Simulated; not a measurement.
# PbGeS4Li2, Hartree-Fock: a self-consistent calculation at fixed positions

Program: an electronic-structure code (development build), plane waves with its own PAW datasets. The cell is strained, with displaced atoms. It was generated, and needn't be a real material.

## Input

Lengths are in Å, energies in eV and positions fractional. Keys for the starting density, mixing and convergence are left out.

```yaml
crystal:
  lattice:
    - [-3.235417, 3.210766, 3.844347]
    - [3.252652, -3.201193, 3.850786]
    - [3.240637, 3.206413, -3.836301]
  atoms:
    - { symbol: Pb, position: [0.006206, 0.98363, 0.00299] }
    - { symbol: Ge, position: [0.488455, 0.46743, 0.964641] }
    - { symbol: S, position: [0.42255, 0.431457, 0.55111] }
    - { symbol: S, position: [0.5331, 0.136028, 0.980814] }
    - { symbol: S, position: [0.830195, 0.828743, 0.394765] }
    - { symbol: S, position: [0.181933, 0.551095, 0.015758] }
    - { symbol: Li, position: [0.759796, 0.248639, 0.478493] }
    - { symbol: Li, position: [0.241777, 0.730028, 0.516734] }
kpoints:
  mp_grid: { grid: [2, 2, 2], shift: [0, 0, 0] }
magnetization:
  spin_polarized: false
scf:
  occupations: { method: cold, width: 0.0658 }
hamiltonian:
  pseudopotentials: { kind: paw }
  xc: hf
basis:
  ecutwfc: 420
```

## Result

The hybrid ran on the mesh above. Its free energy and density were then corrected to a 4×4×4 mesh, by adding the change that a PBE run showed between the two meshes.

- Free energy: -19992.9973 eV per cell, -2499.1247 eV per atom (its zero depends on the PAW datasets)
- Valence electrons: 58
- k-points at the start of the run: 8
- Spin: not polarised

Electrons near each atom are the smooth valence density's integral over a sphere (radii in Å: Pb 1.40, Ge 1.40, S 1.32, Li 1.40). The spheres may overlap, only waves up to 11 Å⁻¹ are summed, and the values aren't ionic charges.

| Atom | Electrons |
|---|---|
| Pb 1 | 11.70 |
| Ge 2 | 13.63 |
| S 3 | 5.50 |
| S 4 | 5.61 |
| S 5 | 5.48 |
| S 6 | 5.59 |
| Li 7 | 2.73 |
| Li 8 | 2.95 |

Long-wave Fourier components of the smooth valence density, as its integral over the cell times exp(-iG·r), in electrons:

| h k l | d, Å | Re | Im |
|---|---|---|---|
| 0 1 0 | 4.973 | -4.53 | -1.15 |
| 1 0 -1 | 4.952 | -4.91 | 0.55 |
| 1 0 0 | 4.934 | -5.26 | -2.59 |
| 0 1 -1 | 4.922 | -3.19 | 0.00 |
| 0 0 1 | 4.568 | 17.8 | 1.06 |
| 1 -1 0 | 4.561 | 19.1 | -1.82 |
| 1 1 -1 | 3.848 | 12.0 | 1.06 |
| 1 -1 -1 | 3.247 | 10.8 | -3.44 |
| 1 -1 1 | 3.209 | 12.1 | -1.33 |
| 1 1 0 | 2.950 | 18.7 | 12.5 |
| 0 2 -1 | 2.943 | 20.4 | -5.08 |
| 2 0 -1 | 2.939 | 20.1 | -9.73 |
| 1 1 -2 | 2.936 | 20.4 | 8.82 |
| 0 1 1 | 2.717 | 0.43 | -5.93 |

This state isn't known to be the ground state.
